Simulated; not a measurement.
# FeSnAg2S4, PBE: a self-consistent calculation at fixed positions

Program: an electronic-structure code (development build), plane waves with its own PAW datasets. The cell matches entry 1008963 of the Crystallography Open Database, at 0.997 times its volume per atom.

## Input

Lengths are in Å, energies in eV and positions fractional. Keys for the starting density, mixing and convergence are left out.

```yaml
crystal:
  lattice:
    - [0.0, 5.734223, 0.0]
    - [5.734223, 0.0, 0.0]
    - [2.867111, 2.867111, -5.474484]
  atoms:
    - { symbol: Fe, position: [0.0, 0.0, 0.0] }
    - { symbol: Sn, position: [0.5, 0.5, 0.0] }
    - { symbol: Ag, position: [0.25, 0.75, 0.5] }
    - { symbol: Ag, position: [0.75, 0.25, 0.5] }
    - { symbol: S, position: [0.377, 0.377, 0.736] }
    - { symbol: S, position: [0.623, 0.113, 0.264] }
    - { symbol: S, position: [0.887, 0.887, 0.736] }
    - { symbol: S, position: [0.113, 0.623, 0.264] }
kpoints:
  mp_grid: { grid: [4, 4, 4], shift: [0.0, 0.0, 0.0] }
magnetization:
  spin_polarized: false
scf:
  occupations: { method: fermi_dirac }
  lower_state_search: "off"
hamiltonian:
  pseudopotentials: { kind: paw }
  xc: pbe
basis:
  ecutwfc: 420
```

## Result

- Free energy: -29293.7838 eV per cell, -3661.7230 eV per atom (its zero depends on the PAW datasets)
- Energy extrapolated to zero smearing: -29293.6170 eV per cell
- Valence electrons: 92
- k-points at the start of the run: 13
- Spin: not polarised

Electrons near each atom are the smooth valence density's integral over a sphere (radii in Å: Fe 1.40, Sn 1.40, Ag 1.40, S 1.32). The spheres may overlap, only waves up to 11 Å⁻¹ are summed, and the values aren't ionic charges.

| Atom | Electrons |
|---|---|
| Fe 1 | 15.25 |
| Sn 2 | 12.21 |
| Ag 3 | 18.27 |
| Ag 4 | 18.27 |
| S 5 | 5.39 |
| S 6 | 5.39 |
| S 7 | 5.39 |
| S 8 | 5.39 |

Long-wave Fourier components of the smooth valence density, as its integral over the cell times exp(-iG·r), in electrons:

| h k l | d, Å | Re | Im |
|---|---|---|---|
| 0 0 1 | 5.474 | -9.12 | 0.00 |
| 0 1 0 | 5.080 | 3.27 | 0.00 |
| 0 1 1 | 5.080 | 3.27 | 0.00 |
| 1 0 0 | 5.080 | 3.27 | 0.00 |
| 1 0 1 | 5.080 | 3.27 | 0.00 |
| 1 1 1 | 4.055 | -6.99 | 0.00 |
| 1 -1 0 | 4.055 | -6.99 | 0.00 |
| 1 -1 1 | 3.258 | 47.2 | 11.9 |
| 1 -1 -1 | 3.258 | 47.2 | -11.9 |
| 1 1 0 | 3.258 | 47.2 | 11.9 |
| 1 1 2 | 3.258 | 47.2 | -11.9 |
| 0 1 2 | 3.079 | 3.05 | 0.00 |
| 0 1 -1 | 3.079 | 3.05 | 0.00 |
| 1 0 2 | 3.079 | 3.05 | 0.00 |

This state isn't known to be the ground state.
